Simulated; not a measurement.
# HgLu, PBE: a self-consistent calculation at fixed positions

Program: an electronic-structure code (development build), plane waves with its own PAW datasets. The cell is a known structure type with other elements put in, then strained and with its atoms displaced. It was generated, and needn't be a real material.

## Input

Lengths are in Å, energies in eV and positions fractional. Keys for the starting density, mixing and convergence are left out.

```yaml
crystal:
  lattice:
    - [3.759018, -0.096856, 0.096692]
    - [-0.096856, 3.651085, -0.037178]
    - [0.096692, -0.037178, 3.734701]
  atoms:
    - { symbol: Hg, position: [0.528236, 0.534733, 0.50743] }
    - { symbol: Lu, position: [0.005443, 0.00045, 0.945358] }
kpoints:
  mp_grid: { grid: [5, 5, 5], shift: [0.0, 0.5, 0.0] }
magnetization:
  spin_polarized: false
scf:
  occupations: { method: fermi_dirac }
  lower_state_search: "off"
hamiltonian:
  pseudopotentials: { kind: paw }
  xc: pbe
basis:
  ecutwfc: 420
```

## Result

- Free energy: -28546.6465 eV per cell, -14273.3233 eV per atom (its zero depends on the PAW datasets)
- Energy extrapolated to zero smearing: -28546.6205 eV per cell
- Valence electrons: 45
- k-points at the start of the run: 63
- Spin: not polarised

Electrons near each atom are the smooth valence density's integral over a sphere (radii in Å: Hg 1.40, Lu 1.40). The spheres may overlap, only waves up to 11 Å⁻¹ are summed, and the values aren't ionic charges.

| Atom | Electrons |
|---|---|
| Hg 1 | 18.68 |
| Lu 2 | 22.75 |

Long-wave Fourier components of the smooth valence density, as its integral over the cell times exp(-iG·r), in electrons:

| h k l | d, Å | Re | Im |
|---|---|---|---|
| 1 0 0 | 3.752 | 4.73 | 1.94 |
| 0 0 1 | 3.731 | 3.39 | 7.15 |
| 0 1 0 | 3.647 | 4.85 | 3.08 |
| 1 0 1 | 2.715 | 26.4 | 2.35 |
| 1 -1 0 | 2.685 | 27.2 | -0.03 |
| 0 1 -1 | 2.632 | 25.7 | -7.23 |
| 0 1 1 | 2.584 | 25.1 | 2.36 |
| 1 0 -1 | 2.580 | 25.1 | -7.13 |
| 1 1 0 | 2.550 | 25.2 | -4.67 |
| 1 -1 1 | 2.232 | 4.30 | 4.35 |
| 1 -1 -1 | 2.130 | 4.09 | -5.65 |
| 1 1 1 | 2.127 | 5.18 | 7.65 |
| 1 1 -1 | 2.084 | 4.53 | -2.08 |
| 2 0 0 | 1.876 | 18.2 | -3.21 |

This state isn't known to be the ground state.
